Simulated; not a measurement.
# CoAl8N9, r2SCAN: a self-consistent calculation at fixed positions

Program: an electronic-structure code (development build), plane waves with its own PAW datasets. The cell is a slab in vacuum. It was generated, and needn't be a real material.

## Input

Lengths are in Å, energies in eV and positions fractional. Keys for the starting density, mixing and convergence are left out.

```yaml
crystal:
  lattice:
    - [9.35874216, 0.0, 0.0]
    - [-4.67937108, 8.10490846, 0.0]
    - [0.0, 0.0, 12.0]
  atoms:
    - { symbol: Co, position: [0.0, 0.0, 0.5], spin: 4.0 }
    - { symbol: Al, position: [0.0, 0.333333333, 0.5] }
    - { symbol: Al, position: [0.0, 0.666666667, 0.5] }
    - { symbol: Al, position: [0.333333333, 0.0, 0.5] }
    - { symbol: Al, position: [0.333333333, 0.333333333, 0.5] }
    - { symbol: Al, position: [0.333333333, 0.666666667, 0.5] }
    - { symbol: Al, position: [0.666666667, 0.0, 0.5] }
    - { symbol: Al, position: [0.666666667, 0.333333333, 0.5] }
    - { symbol: Al, position: [0.666666667, 0.666666667, 0.5] }
    - { symbol: "N", position: [0.111111111, 0.222222222, 0.5] }
    - { symbol: "N", position: [0.111111111, 0.555555556, 0.5] }
    - { symbol: "N", position: [0.111111111, 0.888888889, 0.5] }
    - { symbol: "N", position: [0.444444444, 0.222222222, 0.5] }
    - { symbol: "N", position: [0.444444444, 0.555555556, 0.5] }
    - { symbol: "N", position: [0.444444444, 0.888888889, 0.5] }
    - { symbol: "N", position: [0.777777778, 0.222222222, 0.5] }
    - { symbol: "N", position: [0.777777778, 0.555555556, 0.5] }
    - { symbol: "N", position: [0.777777778, 0.888888889, 0.5] }
kpoints:
  mp_grid: { grid: [3, 3, 1], shift: [0.0, 0.0, 0.0] }
magnetization:
  spin_polarized: true
scf:
  occupations: { method: fermi_dirac, width: 0.0735 }
hamiltonian:
  pseudopotentials: { kind: paw }
  xc: r2scan
basis:
  ecutwfc: 500
```

## Result

- Free energy: -12932.7528 eV per cell, -718.4863 eV per atom (its zero depends on the PAW datasets)
- Energy extrapolated to zero smearing: -12932.7528 eV per cell
- Valence electrons: 86
- k-points at the start of the run: 3
- Spin: collinear
- Total spin moment of the cell: about 4.0 μB

Electrons near each atom are the smooth valence density's integral over a sphere (radii in Å: Co 1.39, Al 1.40, N 1.02). The spheres may overlap, only waves up to 11 Å⁻¹ are summed, and the values aren't ionic charges. The spin moments are the program's own, from other spheres that don't overlap.

| Atom | Electrons | Spin moment, μB |
|---|---|---|
| Co 1 | 17.39 | 2.60 |
| Al 2 | 3.40 | 0.01 |
| Al 3 | 3.40 | 0.01 |
| Al 4 | 3.40 | 0.01 |
| Al 5 | 3.40 | 0.01 |
| Al 6 | 3.40 | 0.00 |
| Al 7 | 3.40 | 0.01 |
| Al 8 | 3.40 | 0.00 |
| Al 9 | 3.40 | 0.01 |
| N 10 | 5.13 | 0.21 |
| N 11 | 5.15 | 0.02 |
| N 12 | 5.13 | 0.21 |
| N 13 | 5.15 | 0.00 |
| N 14 | 5.15 | 0.02 |
| N 15 | 5.15 | 0.02 |
| N 16 | 5.15 | 0.00 |
| N 17 | 5.15 | 0.00 |
| N 18 | 5.13 | 0.21 |

Long-wave Fourier components of the smooth valence density, as its integral over the cell times exp(-iG·r), in electrons:

| h k l | d, Å | Re | Im |
|---|---|---|---|
| 0 0 1 | 12.000 | -82.5 | 0.00 |
| 0 1 0 | 8.105 | 13.8 | -0.02 |
| 1 0 0 | 8.105 | 13.8 | 0.02 |
| 1 -1 0 | 8.105 | 13.8 | -0.02 |
| 0 1 1 | 6.716 | -13.6 | 0.01 |
| 0 1 -1 | 6.716 | -13.6 | 0.01 |
| 1 0 1 | 6.716 | -13.6 | -0.01 |
| 1 0 -1 | 6.716 | -13.6 | -0.01 |
| 1 -1 1 | 6.716 | -13.6 | 0.01 |
| 1 -1 -1 | 6.716 | -13.6 | 0.01 |
| 0 0 2 | 6.000 | 73.1 | 0.00 |
| 0 1 2 | 4.822 | 13.1 | -0.01 |
| 0 1 -2 | 4.822 | 13.1 | -0.01 |
| 1 0 2 | 4.822 | 13.1 | 0.01 |

This state isn't known to be the ground state.
